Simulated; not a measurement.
# NH3, HSE06: a self-consistent calculation at fixed positions

Program: an electronic-structure code (development build), plane waves with its own PAW datasets. The system is an isolated atom, molecule or cluster in a periodic box.

## Input

Lengths are in Å, energies in eV and positions fractional. Keys for the starting density, mixing and convergence are left out.

```yaml
crystal:
  lattice:
    - [10.227684, 0.0, 0.0]
    - [0.0, 11.202168, 0.0]
    - [0.0, 0.0, 11.226683]
  atoms:
    - { symbol: "N", position: [0.527727651, 0.518317025, 0.484373207] }
    - { symbol: H, position: [0.515955354, 0.431189065, 0.457661645] }
    - { symbol: H, position: [0.488995052, 0.51674545, 0.569752487] }
    - { symbol: H, position: [0.472272349, 0.568810935, 0.430247513] }
kpoints:
  mp_grid: { grid: [1, 1, 1], shift: [0, 0, 0] }
magnetization:
  spin_polarized: false
scf:
  occupations: { method: fermi_dirac }
hamiltonian:
  pseudopotentials: { kind: paw }
  xc: hse06
basis:
  ecutwfc: 420
```

## Result

- Free energy: -432.6105 eV per cell, -108.1526 eV per atom (its zero depends on the PAW datasets)
- Valence electrons: 8
- k-points at the start of the run: 1
- Spin: not polarised

Electrons near each atom are the smooth valence density's integral over a sphere (radii in Å: N 1.02, H 0.66). The spheres may overlap, only waves up to 11 Å⁻¹ are summed, and the values aren't ionic charges.

| Atom | Electrons |
|---|---|
| N 1 | 5.43 |
| H 2 | 0.95 |
| H 3 | 0.93 |
| H 4 | 0.99 |

Long-wave Fourier components of the smooth valence density, as its integral over the cell times exp(-iG·r), in electrons:

| h k l | d, Å | Re | Im |
|---|---|---|---|
| 0 0 1 | 11.227 | -7.56 | -0.73 |
| 0 1 0 | 11.202 | -7.57 | 0.71 |
| 1 0 0 | 10.228 | -7.54 | 0.86 |
| 0 1 1 | 7.930 | 7.23 | 0.00 |
| 0 1 -1 | 7.930 | 7.08 | -1.33 |
| 1 0 1 | 7.561 | 7.21 | -0.15 |
| 1 0 -1 | 7.561 | 7.05 | -1.53 |
| 1 1 0 | 7.553 | 7.09 | -1.49 |
| 1 -1 0 | 7.553 | 7.19 | -0.16 |
| 1 1 1 | 6.267 | -6.85 | 0.79 |
| 1 1 -1 | 6.267 | -6.56 | 2.06 |
| 1 -1 1 | 6.267 | -6.81 | -0.43 |
| 1 -1 -1 | 6.267 | -6.79 | 0.80 |
| 0 0 2 | 5.613 | 6.38 | 1.31 |

This state isn't known to be the ground state.
